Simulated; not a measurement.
# Ba2F2Br2, PBE: a self-consistent calculation at fixed positions

Program: an electronic-structure code (development build), plane waves with its own PAW datasets. The cell is a known structure type with other elements put in, then strained and with its atoms displaced. It was generated, and needn't be a real material.

## Input

Lengths are in Å, energies in eV and positions fractional. Keys for the starting density, mixing and convergence are left out.

```yaml
crystal:
  lattice:
    - [4.558876, 0.079144, 0.009219]
    - [0.079144, 4.605908, 0.021159]
    - [0.015158, 0.034791, 7.52837]
  atoms:
    - { symbol: Ba, position: [0.232338, 0.254324, 0.212239] }
    - { symbol: Ba, position: [0.765005, 0.757815, 0.788685] }
    - { symbol: F, position: [0.711849, 0.288757, 0.999848] }
    - { symbol: F, position: [0.267789, 0.770483, 0.993822] }
    - { symbol: Br, position: [0.284611, 0.219449, 0.650223] }
    - { symbol: Br, position: [0.76615, 0.739102, 0.35817] }
kpoints:
  mp_grid: { grid: [4, 4, 3], shift: [0.0, 0.0, 0.0] }
magnetization:
  spin_polarized: false
scf:
  occupations: { method: fermi_dirac }
  lower_state_search: "off"
hamiltonian:
  pseudopotentials: { kind: paw }
  xc: pbe
basis:
  ecutwfc: 420
```

## Result

- Free energy: -19095.0057 eV per cell, -3182.5010 eV per atom (its zero depends on the PAW datasets)
- Energy extrapolated to zero smearing: -19095.0057 eV per cell
- Valence electrons: 48
- k-points at the start of the run: 26
- Spin: not polarised

Electrons near each atom are the smooth valence density's integral over a sphere (radii in Å: Ba 1.40, F 0.96, Br 1.40). The spheres may overlap, only waves up to 11 Å⁻¹ are summed, and the values aren't ionic charges.

| Atom | Electrons |
|---|---|
| Ba 1 | 7.31 |
| Ba 2 | 7.32 |
| F 3 | 6.68 |
| F 4 | 6.68 |
| Br 5 | 6.13 |
| Br 6 | 6.13 |

Long-wave Fourier components of the smooth valence density, as its integral over the cell times exp(-iG·r), in electrons:

| h k l | d, Å | Re | Im |
|---|---|---|---|
| 0 0 1 | 7.528 | 10.0 | 0.48 |
| 0 1 0 | 4.604 | 0.01 | 0.22 |
| 1 0 0 | 4.557 | -1.61 | -0.04 |
| 0 1 1 | 3.943 | -4.38 | 1.26 |
| 0 1 -1 | 3.912 | 2.39 | -1.36 |
| 1 0 1 | 3.905 | -4.54 | -1.52 |
| 1 0 -1 | 3.892 | 1.18 | 0.88 |
| 0 0 2 | 3.764 | 1.60 | 0.65 |
| 1 1 0 | 3.296 | -3.37 | -0.97 |
| 1 -1 0 | 3.184 | 2.94 | -4.26 |
| 1 1 1 | 3.030 | 12.3 | -1.27 |
| 1 1 -1 | 3.009 | 13.6 | -1.55 |
| 1 -1 -1 | 2.936 | -13.1 | -1.38 |
| 1 -1 1 | 2.929 | -10.9 | -1.89 |

This state isn't known to be the ground state.
